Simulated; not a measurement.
# Pb2Ti2O6, r2SCAN +U: a self-consistent calculation at fixed positions

Program: an electronic-structure code (development build), plane waves with its own PAW datasets. The cell matches entry 2107523 of the Crystallography Open Database, at 1.032 times its volume per atom.

## Input

Lengths are in Å, energies in eV and positions fractional. Keys for the starting density, mixing and convergence are left out.

```yaml
crystal:
  lattice:
    - [3.953484, 3.953484, 0.0]
    - [0.0, 3.953484, 4.16835495]
    - [3.953484, 0.0, 4.16835495]
  atoms:
    - { symbol: Pb, position: [0.0, 0.0, 0.0] }
    - { symbol: Pb, position: [0.5, 0.5, 0.5] }
    - { symbol: Ti, position: [0.23265, 0.26735, 0.26735] }
    - { symbol: Ti, position: [0.73265, 0.76735, 0.76735] }
    - { symbol: O, position: [0.449, 0.051, 0.051] }
    - { symbol: O, position: [0.949, 0.551, 0.551] }
    - { symbol: O, position: [0.4475, 0.5525, 0.0525] }
    - { symbol: O, position: [0.9475, 0.0525, 0.5525] }
    - { symbol: O, position: [0.4475, 0.0525, 0.5525] }
    - { symbol: O, position: [0.9475, 0.5525, 0.0525] }
kpoints:
  mp_grid: { grid: [4, 4, 4], shift: [0.0, 0.0, 0.0] }
magnetization:
  spin_polarized: true
scf:
  occupations: { method: methfessel_paxton, width: 0.0237 }
hamiltonian:
  pseudopotentials: { kind: paw }
  xc: r2scan
  hubbard:
    projectors: all-electron-ortho-atomic
    sites: [{ species: Ti, l: d, u_eff: 6.9 }]
basis:
  ecutwfc: 500
```

## Result

- Free energy: -32260.5164 eV per cell, -3226.0516 eV per atom (its zero depends on the PAW datasets)
- Energy extrapolated to zero smearing: -32260.5164 eV per cell
- Valence electrons: 88
- k-points at the start of the run: 13
- Spin: collinear, with every site's spin moment under 0.01 μB

Electrons near each atom are the smooth valence density's integral over a sphere (radii in Å: Pb 1.40, Ti 1.40, O 0.95). The spheres may overlap, only waves up to 11 Å⁻¹ are summed, and the values aren't ionic charges.

| Atom | Electrons |
|---|---|
| Pb 1 | 11.79 |
| Pb 2 | 11.79 |
| Ti 3 | 11.60 |
| Ti 4 | 11.60 |
| O 5 | 5.75 |
| O 6 | 5.75 |
| O 7 | 5.76 |
| O 8 | 5.76 |
| O 9 | 5.76 |
| O 10 | 5.76 |

Long-wave Fourier components of the smooth valence density, as its integral over the cell times exp(-iG·r), in electrons:

| h k l | d, Å | Re | Im |
|---|---|---|---|
| 0 1 1 | 4.168 | -5.76 | 10.2 |
| 1 0 1 | 3.954 | -8.43 | 0.00 |
| 1 1 0 | 3.954 | -8.43 | 0.00 |
| 1 2 1 | 2.869 | 20.4 | 2.35 |
| 1 0 -1 | 2.869 | 20.4 | -2.35 |
| 1 1 2 | 2.869 | 20.4 | 2.35 |
| 1 -1 0 | 2.869 | 20.4 | -2.35 |
| 2 1 1 | 2.796 | 18.4 | 0.00 |
| 0 1 -1 | 2.796 | 18.4 | 0.00 |
| 0 0 2 | 2.322 | 17.6 | -11.1 |
| 0 2 0 | 2.322 | 17.6 | -11.1 |
| 2 0 0 | 2.322 | 17.6 | 11.1 |
| 2 2 2 | 2.322 | 17.6 | -11.1 |
| 0 2 2 | 2.084 | 23.3 | -23.1 |

This state isn't known to be the ground state.
